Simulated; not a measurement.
# La2Os8Sb6, a composed functional: a self-consistent calculation at fixed positions

Program: an electronic-structure code (development build), plane waves with its own PAW datasets. The cell is a known structure type with other elements put in, at an estimated volume. It was generated, and needn't be a real material.

## Input

Lengths are in Å, energies in eV and positions fractional. Keys for the starting density, mixing and convergence are left out.

```yaml
crystal:
  lattice:
    - [6.329203, 0.0, 0.0]
    - [0.0, 6.329203, 0.0]
    - [0.0, 0.0, 8.040398]
  atoms:
    - { symbol: La, position: [0.25, 0.25, 0.02013] }
    - { symbol: La, position: [0.75, 0.75, 0.97987] }
    - { symbol: Os, position: [0.48269, 0.01731, 0.67259] }
    - { symbol: Os, position: [0.48269, 0.48269, 0.67259] }
    - { symbol: Os, position: [0.01731, 0.48269, 0.67259] }
    - { symbol: Os, position: [0.01731, 0.01731, 0.67259] }
    - { symbol: Os, position: [0.98269, 0.98269, 0.32741] }
    - { symbol: Os, position: [0.98269, 0.51731, 0.32741] }
    - { symbol: Os, position: [0.51731, 0.51731, 0.32741] }
    - { symbol: Os, position: [0.51731, 0.98269, 0.32741] }
    - { symbol: Sb, position: [0.75, 0.25, 0.8466] }
    - { symbol: Sb, position: [0.25, 0.75, 0.8466] }
    - { symbol: Sb, position: [0.25, 0.75, 0.1534] }
    - { symbol: Sb, position: [0.75, 0.25, 0.1534] }
    - { symbol: Sb, position: [0.25, 0.25, 0.4756] }
    - { symbol: Sb, position: [0.75, 0.75, 0.5244] }
kpoints:
  mp_grid: { grid: [3, 3, 3], shift: [0.0, 0.0, 0.0] }
magnetization:
  spin_polarized: false
scf:
  occupations: { method: methfessel_paxton, width: 0.122 }
  lower_state_search: "off"
hamiltonian:
  pseudopotentials: { kind: paw }
  xc: { exchange: r2scan, correlation: pbesol }
basis:
  ecutwfc: 500
```

## Result

- Free energy: -142878.3533 eV per cell, -8929.8971 eV per atom (its zero depends on the PAW datasets)
- Energy extrapolated to zero smearing: -142878.3468 eV per cell
- Valence electrons: 240
- k-points at the start of the run: 6
- Spin: not polarised

Electrons near each atom are the smooth valence density's integral over a sphere (radii in Å: La 1.40, Os 1.40, Sb 1.40). The spheres may overlap, only waves up to 11 Å⁻¹ are summed, and the values aren't ionic charges.

| Atom | Electrons |
|---|---|
| La 1 | 8.21 |
| La 2 | 8.21 |
| Os 3 | 14.94 |
| Os 4 | 14.94 |
| Os 5 | 14.94 |
| Os 6 | 14.94 |
| Os 7 | 14.94 |
| Os 8 | 14.94 |
| Os 9 | 14.94 |
| Os 10 | 14.94 |
| Sb 11 | 13.60 |
| Sb 12 | 13.60 |
| Sb 13 | 13.60 |
| Sb 14 | 13.60 |
| Sb 15 | 13.64 |
| Sb 16 | 13.64 |

Long-wave Fourier components of the smooth valence density, as its integral over the cell times exp(-iG·r), in electrons:

| h k l | d, Å | Re | Im |
|---|---|---|---|
| 0 0 1 | 8.040 | -32.5 | 0.00 |
| 0 1 1 | 4.973 | 4.43 | 0.00 |
| 0 1 -1 | 4.973 | -4.43 | 0.00 |
| 1 0 1 | 4.973 | 4.43 | 0.00 |
| 1 0 -1 | 4.973 | -4.43 | 0.00 |
| 1 1 0 | 4.475 | 8.53 | 0.00 |
| 1 -1 0 | 4.475 | -8.53 | 0.00 |
| 0 0 2 | 4.020 | -35.5 | 0.00 |
| 1 1 1 | 3.910 | 34.4 | 0.00 |
| 1 1 -1 | 3.910 | 34.4 | 0.00 |
| 1 -1 1 | 3.910 | -34.4 | 0.00 |
| 1 -1 -1 | 3.910 | -34.4 | 0.00 |
| 0 1 2 | 3.393 | -3.96 | 0.00 |
| 0 1 -2 | 3.393 | 3.96 | 0.00 |

This state isn't known to be the ground state.
